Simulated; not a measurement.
# EuF2, PBE0: a self-consistent calculation at fixed positions

Program: an electronic-structure code (development build), plane waves with its own PAW datasets. The cell is strained, with displaced atoms. It was generated, and needn't be a real material.

## Input

Lengths are in Å, energies in eV and positions fractional. Keys for the starting density, mixing and convergence are left out.

```yaml
crystal:
  lattice:
    - [0.016435, 2.886898, 2.812997]
    - [2.896265, 0.00946, 2.819973]
    - [2.874844, 2.872453, 0.03088]
  atoms:
    - { symbol: Eu, position: [0.986999, 0.993617, 0.020344], spin: 7.0 }
    - { symbol: F, position: [0.223972, 0.245958, 0.261658] }
    - { symbol: F, position: [0.705618, 0.789692, 0.733502] }
kpoints:
  mp_grid: { grid: [3, 3, 3], shift: [0, 0, 0] }
magnetization:
  spin_polarized: true
scf:
  occupations: { method: gaussian, width: 0.0108 }
hamiltonian:
  pseudopotentials: { kind: paw }
  xc: pbe0
basis:
  ecutwfc: 420
```

## Result

The hybrid ran on the mesh above. Its free energy and density were then corrected to a 6×6×6 mesh, by adding the change that a PBE run showed between the two meshes.

- Free energy: -10389.6561 eV per cell, -3463.2187 eV per atom (its zero depends on the PAW datasets)
- Valence electrons: 31
- k-points at the start of the run: 14
- Spin: collinear
- Total spin moment of the cell: about 7.0 μB

Electrons near each atom are the smooth valence density's integral over a sphere (radii in Å: Eu 1.40, F 0.96). The spheres may overlap, only waves up to 11 Å⁻¹ are summed, and the values aren't ionic charges. The spin moments are the program's own, from other spheres that don't overlap.

| Atom | Electrons | Spin moment, μB |
|---|---|---|
| Eu 1 | 14.94 | 6.72 |
| F 2 | 6.78 | 0.00 |
| F 3 | 6.79 | 0.00 |

Long-wave Fourier components of the smooth valence density, as its integral over the cell times exp(-iG·r), in electrons:

| h k l | d, Å | Re | Im |
|---|---|---|---|
| 1 1 1 | 3.314 | 10.9 | -0.04 |
| 0 1 0 | 3.299 | 12.3 | 0.24 |
| 1 0 0 | 3.288 | 10.0 | 0.73 |
| 0 0 1 | 3.265 | 9.52 | -1.36 |
| 0 1 1 | 2.877 | -1.34 | 0.22 |
| 1 0 1 | 2.875 | -0.96 | -2.96 |
| 1 1 0 | 2.801 | -1.39 | -0.03 |
| 1 -1 0 | 2.035 | 13.9 | 2.90 |
| 1 1 2 | 2.032 | 14.3 | 0.31 |
| 1 2 1 | 2.020 | 14.3 | 0.32 |
| 2 1 1 | 2.015 | 13.8 | 3.22 |
| 0 1 -1 | 1.998 | 13.8 | 0.02 |
| 1 0 -1 | 1.994 | 13.8 | 2.90 |
| 1 2 2 | 1.738 | 4.97 | -0.43 |

This state isn't known to be the ground state.
